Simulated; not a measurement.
# LaIn5Co, a composed functional: a self-consistent calculation at fixed positions

Program: an electronic-structure code (development build), plane waves with its own PAW datasets. The cell is a known structure type with other elements put in, then strained and with its atoms displaced. It was generated, and needn't be a real material.

## Input

Lengths are in Å, energies in eV and positions fractional. Keys for the starting density, mixing and convergence are left out.

```yaml
crystal:
  lattice:
    - [4.531217, -0.007777, -0.005674]
    - [-0.007777, 4.508132, -0.014119]
    - [-0.00925, -0.023019, 7.412332]
  atoms:
    - { symbol: La, position: [0.959609, 0.021014, 0.004836] }
    - { symbol: In, position: [0.480372, 0.524817, 0.996312] }
    - { symbol: In, position: [0.497222, 0.009495, 0.333817] }
    - { symbol: In, position: [0.98107, 0.567611, 0.317835] }
    - { symbol: In, position: [0.504166, 0.966394, 0.72046] }
    - { symbol: In, position: [0.999878, 0.478818, 0.700585] }
    - { symbol: Co, position: [0.012821, 0.013145, 0.475428] }
kpoints:
  mp_grid: { grid: [4, 4, 3], shift: [0.5, 0.0, 0.5] }
magnetization:
  spin_polarized: false
scf:
  occupations: { method: fermi_dirac, width: 0.012 }
  lower_state_search: "off"
hamiltonian:
  pseudopotentials: { kind: paw }
  xc: { exchange: r2scan, correlation: pbesol }
basis:
  ecutwfc: 500
```

## Result

- Free energy: -39515.3136 eV per cell, -5645.0448 eV per atom (its zero depends on the PAW datasets)
- Energy extrapolated to zero smearing: -39515.3131 eV per cell
- Valence electrons: 93
- k-points at the start of the run: 24
- Spin: not polarised

Electrons near each atom are the smooth valence density's integral over a sphere (radii in Å: La 1.40, In 1.40, Co 1.39). The spheres may overlap, only waves up to 11 Å⁻¹ are summed, and the values aren't ionic charges.

| Atom | Electrons |
|---|---|
| La 1 | 8.40 |
| In 2 | 11.60 |
| In 3 | 11.64 |
| In 4 | 11.68 |
| In 5 | 11.58 |
| In 6 | 11.57 |
| Co 7 | 16.89 |

Long-wave Fourier components of the smooth valence density, as its integral over the cell times exp(-iG·r), in electrons:

| h k l | d, Å | Re | Im |
|---|---|---|---|
| 0 0 1 | 7.412 | -11.6 | -0.64 |
| 1 0 0 | 4.531 | 11.5 | 0.56 |
| 0 1 0 | 4.508 | 12.5 | 3.67 |
| 1 0 -1 | 3.870 | -18.3 | 4.29 |
| 0 1 -1 | 3.862 | -19.4 | 3.26 |
| 1 0 1 | 3.862 | -17.3 | -2.14 |
| 0 1 1 | 3.841 | -15.4 | -2.15 |
| 0 0 2 | 3.706 | 1.89 | 10.4 |
| 1 -1 0 | 3.201 | -5.70 | 2.05 |
| 1 1 0 | 3.190 | -6.16 | -1.63 |
| 1 -1 1 | 2.942 | 1.52 | 0.93 |
| 1 1 -1 | 2.937 | 4.88 | 4.88 |
| 1 -1 -1 | 2.936 | 14.8 | 8.52 |
| 1 1 1 | 2.924 | 13.4 | -1.47 |

This state isn't known to be the ground state.
